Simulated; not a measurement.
# LuFe2P4, a composed functional: a self-consistent calculation at fixed positions

Program: an electronic-structure code (development build), plane waves with its own PAW datasets. The cell is a known structure type with other elements put in, then strained and with its atoms displaced. It was generated, and needn't be a real material.

## Input

Lengths are in Å, energies in eV and positions fractional. Keys for the starting density, mixing and convergence are left out.

```yaml
crystal:
  lattice:
    - [3.98432, 0.005021, 0.032056]
    - [-1.987812, 3.463712, -0.03245]
    - [0.075613, -2.357254, 9.772787]
  atoms:
    - { symbol: Lu, position: [0.043523, 0.040875, 0.001821] }
    - { symbol: Fe, position: [0.210911, 0.421779, 0.652589] }
    - { symbol: Fe, position: [0.791391, 0.581573, 0.361937] }
    - { symbol: P, position: [0.094243, 0.229397, 0.386011] }
    - { symbol: P, position: [0.87917, 0.748273, 0.615726] }
    - { symbol: P, position: [0.325444, 0.617633, 0.893521] }
    - { symbol: P, position: [0.652278, 0.335234, 0.10494] }
kpoints:
  mp_grid: { grid: [5, 5, 2], shift: [0.5, 0.0, 0.5] }
magnetization:
  spin_polarized: false
scf:
  occupations: { method: fermi_dirac }
  lower_state_search: "off"
hamiltonian:
  pseudopotentials: { kind: paw }
  xc: { exchange: { slater: 0.84, rpbe: 0.16 }, correlation: lda }
basis:
  ecutwfc: 420
```

## Result

- Free energy: -26349.9124 eV per cell, -3764.2732 eV per atom (its zero depends on the PAW datasets)
- Energy extrapolated to zero smearing: -26349.7821 eV per cell
- Valence electrons: 77
- k-points at the start of the run: 25
- Spin: not polarised

Electrons near each atom are the smooth valence density's integral over a sphere (radii in Å: Lu 1.40, Fe 1.40, P 1.39). The spheres may overlap, only waves up to 11 Å⁻¹ are summed, and the values aren't ionic charges.

| Atom | Electrons |
|---|---|
| Lu 1 | 23.49 |
| Fe 2 | 15.78 |
| Fe 3 | 15.80 |
| P 4 | 4.49 |
| P 5 | 4.48 |
| P 6 | 4.66 |
| P 7 | 4.75 |

Long-wave Fourier components of the smooth valence density, as its integral over the cell times exp(-iG·r), in electrons:

| h k l | d, Å | Re | Im |
|---|---|---|---|
| 0 0 1 | 9.761 | 5.44 | 0.66 |
| 0 0 2 | 4.880 | 16.7 | 0.15 |
| 0 1 -1 | 3.446 | 24.3 | -4.24 |
| 1 0 0 | 3.438 | 24.9 | -4.95 |
| 1 -1 0 | 3.419 | 25.8 | -0.14 |
| 1 -1 1 | 3.372 | -7.78 | 0.71 |
| 0 1 0 | 3.366 | -6.09 | -4.86 |
| 1 0 -1 | 3.358 | -9.50 | -5.99 |
| 0 0 3 | 3.253 | 40.4 | -3.72 |
| 0 1 -2 | 3.144 | 31.9 | -2.80 |
| 1 0 1 | 3.138 | 27.9 | -6.02 |
| 1 -1 -1 | 3.099 | 29.4 | 0.45 |
| 1 -1 2 | 2.997 | 31.4 | -2.24 |
| 0 1 1 | 2.970 | 31.6 | -6.49 |

This state isn't known to be the ground state.
